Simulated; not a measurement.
# Sc4N4, a composed functional: a self-consistent calculation at fixed positions

Program: an electronic-structure code (development build), plane waves with its own PAW datasets. The cell is strained, with displaced atoms. It was generated, and needn't be a real material.

## Input

Lengths are in Å, energies in eV and positions fractional. Keys for the starting density, mixing and convergence are left out.

```yaml
crystal:
  lattice:
    - [-4.59536, 0.021321, 0.016145]
    - [-0.016145, -0.03598, 4.647912]
    - [2.268286, 4.545604, 2.279904]
  atoms:
    - { symbol: Sc, position: [0.744606, 0.211855, 0.51594] }
    - { symbol: Sc, position: [0.261464, 0.777562, 0.504782] }
    - { symbol: Sc, position: [0.027642, 0.481913, 0.023932] }
    - { symbol: Sc, position: [0.514696, 0.013964, 0.015668] }
    - { symbol: "N", position: [0.97739, 0.995582, 0.989294] }
    - { symbol: "N", position: [0.506309, 0.489328, 0.998936] }
    - { symbol: "N", position: [0.783214, 0.738784, 0.532236] }
    - { symbol: "N", position: [0.242737, 0.248464, 0.47917] }
kpoints:
  mp_grid: { grid: [5, 4, 4], shift: [0.0, 0.0, 0.5] }
magnetization:
  spin_polarized: false
scf:
  occupations: { method: fermi_dirac }
  lower_state_search: "off"
hamiltonian:
  pseudopotentials: { kind: paw }
  xc: { exchange: { rpw86: 0.23, slater: 0.77 }, correlation: pbe }
basis:
  ecutwfc: 420
```

## Result

- Free energy: -9854.1652 eV per cell, -1231.7707 eV per atom (its zero depends on the PAW datasets)
- Energy extrapolated to zero smearing: -9854.1627 eV per cell
- Valence electrons: 64
- k-points at the start of the run: 40
- Spin: not polarised

Electrons near each atom are the smooth valence density's integral over a sphere (radii in Å: Sc 1.40, N 1.02). The spheres may overlap, only waves up to 11 Å⁻¹ are summed, and the values aren't ionic charges.

| Atom | Electrons |
|---|---|
| Sc 1 | 9.91 |
| Sc 2 | 9.86 |
| Sc 3 | 9.96 |
| Sc 4 | 9.79 |
| N 5 | 4.79 |
| N 6 | 4.78 |
| N 7 | 4.78 |
| N 8 | 4.83 |

Long-wave Fourier components of the smooth valence density, as the integral over the cell of the density times exp(-iG·r), in electrons:

| h k l | d, Å | Re | Im |
|---|---|---|---|
| 0 0 1 | 4.574 | 0.03 | -0.35 |
| 0 1 0 | 4.170 | 3.02 | -1.68 |
| 1 0 0 | 4.122 | 0.13 | 0.08 |
| 0 1 1 | 4.117 | -4.03 | -1.01 |
| 1 0 -1 | 4.091 | 1.72 | 0.33 |
| 1 1 0 | 3.279 | -0.35 | 2.89 |
| 1 -1 -1 | 3.256 | 0.00 | 0.87 |
| 1 -1 0 | 2.675 | -10.2 | 1.52 |
| 1 1 -1 | 2.671 | -9.83 | -0.57 |
| 1 1 1 | 2.659 | -10.0 | 3.71 |
| 1 -1 -2 | 2.631 | -10.2 | -2.77 |
| 0 1 -1 | 2.568 | -1.27 | -1.85 |
| 1 0 1 | 2.552 | -1.75 | 0.20 |
| 0 1 2 | 2.531 | 3.09 | -0.48 |

This state isn't known to be the ground state.
